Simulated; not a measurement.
# CoS4Hg2Ge, r2SCAN: a self-consistent calculation at fixed positions

Program: an electronic-structure code (development build), plane waves with its own PAW datasets. The cell is a known structure type with other elements put in, then strained and with its atoms displaced. It was generated, and needn't be a real material.

## Input

Lengths are in Å, energies in eV and positions fractional. Keys for the starting density, mixing and convergence are left out.

```yaml
crystal:
  lattice:
    - [0.0073, 5.526799, 0.031834]
    - [5.567525, 0.0073, -0.062604]
    - [2.849305, 2.735578, -5.520093]
  atoms:
    - { symbol: Co, position: [0.988629, 0.006669, 0.001316] }
    - { symbol: S, position: [0.372016, 0.39484, 0.741769] }
    - { symbol: S, position: [0.613022, 0.126065, 0.254992] }
    - { symbol: S, position: [0.86779, 0.876984, 0.720188] }
    - { symbol: S, position: [0.101849, 0.610407, 0.2641] }
    - { symbol: Hg, position: [0.761362, 0.259429, 0.488831] }
    - { symbol: Hg, position: [0.252377, 0.75535, 0.481539] }
    - { symbol: Ge, position: [0.502636, 0.485576, 0.996373] }
kpoints:
  mp_grid: { grid: [4, 4, 3], shift: [0.5, 0.0, 0.5] }
magnetization:
  spin_polarized: true
scf:
  occupations: { method: fermi_dirac }
hamiltonian:
  pseudopotentials: { kind: paw }
  xc: r2scan
total_charge: -1
basis:
  ecutwfc: 500
```

## Result

- Free energy: -40701.8909 eV per cell, -5087.7364 eV per atom (its zero depends on the PAW datasets)
- Energy extrapolated to zero smearing: -40701.8819 eV per cell
- Valence electrons: 96
- k-points at the start of the run: 24
- Spin: collinear
- Total spin moment of the cell: about 2.0 μB

Electrons near each atom are the smooth valence density's integral over a sphere (radii in Å: Co 1.39, S 1.32, Hg 1.40, Ge 1.40). The spheres may overlap, only waves up to 11 Å⁻¹ are summed, and the values aren't ionic charges. The spin moments are the program's own, from other spheres that don't overlap.

| Atom | Electrons | Spin moment, μB |
|---|---|---|
| Co 1 | 16.28 | 1.83 |
| S 2 | 5.60 | 0.01 |
| S 3 | 5.68 | 0.02 |
| S 4 | 5.65 | 0.01 |
| S 5 | 5.74 | 0.01 |
| Hg 6 | 19.08 | 0.00 |
| Hg 7 | 19.01 | 0.00 |
| Ge 8 | 13.05 | 0.00 |

Long-wave Fourier components of the smooth valence density, as its integral over the cell times exp(-iG·r), in electrons:

| h k l | d, Å | Re | Im |
|---|---|---|---|
| 0 0 1 | 5.503 | -8.18 | -3.13 |
| 0 1 1 | 5.013 | 3.53 | -2.74 |
| 1 0 0 | 4.962 | 4.19 | 1.52 |
| 0 1 0 | 4.923 | 2.15 | -1.57 |
| 1 0 1 | 4.916 | 1.06 | 0.10 |
| 1 1 1 | 3.927 | -4.72 | 1.29 |
| 1 -1 0 | 3.916 | -4.87 | 0.60 |
| 1 -1 -1 | 3.228 | 49.8 | -13.9 |
| 1 1 2 | 3.209 | 50.3 | -7.82 |
| 1 1 0 | 3.185 | 48.2 | 10.4 |
| 1 -1 1 | 3.155 | 47.2 | 14.5 |
| 0 1 2 | 3.096 | 2.35 | -2.95 |
| 1 0 -1 | 3.073 | 2.31 | 1.43 |
| 1 0 2 | 3.041 | 5.62 | 0.32 |

This state isn't known to be the ground state.
